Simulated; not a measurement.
# As2NaZn2, a composed functional: a self-consistent calculation at fixed positions

Program: an electronic-structure code (development build), plane waves with its own PAW datasets. The cell is a known structure type with other elements put in, then strained and with its atoms displaced. It was generated, and needn't be a real material.

## Input

Lengths are in Å, energies in eV and positions fractional. Keys for the starting density, mixing and convergence are left out.

```yaml
crystal:
  lattice:
    - [4.119585, 0.03017, -0.169915]
    - [-2.033665, 3.310722, 0.010722]
    - [-0.286185, -0.144376, 6.862469]
  atoms:
    - { symbol: As, position: [0.397567, 0.67017, 0.230923] }
    - { symbol: As, position: [0.668659, 0.370762, 0.75274] }
    - { symbol: Na, position: [0.023772, 0.013822, 0.016865] }
    - { symbol: Zn, position: [0.327277, 0.684215, 0.633825] }
    - { symbol: Zn, position: [0.611998, 0.3121, 0.363882] }
kpoints:
  mp_grid: { grid: [5, 5, 3], shift: [0.5, 0.0, 0.0] }
magnetization:
  spin_polarized: false
scf:
  occupations: { method: cold, width: 0.1152 }
  lower_state_search: "off"
hamiltonian:
  pseudopotentials: { kind: paw }
  xc: { exchange: r2scan, correlation: pbe }
basis:
  ecutwfc: 500
```

## Result

- Free energy: -17867.6275 eV per cell, -3573.5255 eV per atom (its zero depends on the PAW datasets)
- Energy extrapolated to zero smearing: -17867.6280 eV per cell
- Valence electrons: 63
- k-points at the start of the run: 38
- Spin: not polarised

Electrons near each atom are the smooth valence density's integral over a sphere (radii in Å: As 1.40, Na 1.40, Zn 1.40). The spheres may overlap, only waves up to 11 Å⁻¹ are summed, and the values aren't ionic charges.

| Atom | Electrons |
|---|---|
| As 1 | 14.33 |
| As 2 | 14.23 |
| Na 3 | 8.46 |
| Zn 4 | 11.35 |
| Zn 5 | 11.55 |

Long-wave Fourier components of the smooth valence density, as its integral over the cell times exp(-iG·r), in electrons:

| h k l | d, Å | Re | Im |
|---|---|---|---|
| 0 0 1 | 6.840 | -4.44 | -0.89 |
| 1 0 0 | 3.515 | -18.6 | -0.20 |
| 1 -1 0 | 3.475 | -6.25 | -1.56 |
| 0 0 2 | 3.420 | -17.0 | -3.75 |
| 0 1 0 | 3.323 | -12.6 | 0.97 |
| 1 0 -1 | 3.251 | 18.4 | -4.72 |
| 1 -1 -1 | 3.160 | 2.85 | 5.90 |
| 1 -1 1 | 3.041 | 20.2 | -2.79 |
| 0 1 -1 | 3.040 | 5.78 | 3.28 |
| 1 0 1 | 3.014 | 7.08 | 4.15 |
| 0 1 1 | 2.941 | 14.4 | -2.56 |
| 1 0 -2 | 2.573 | 32.1 | -1.42 |
| 1 -1 -2 | 2.498 | -4.61 | -1.40 |
| 0 1 -2 | 2.436 | 1.12 | -1.08 |

This state isn't known to be the ground state.
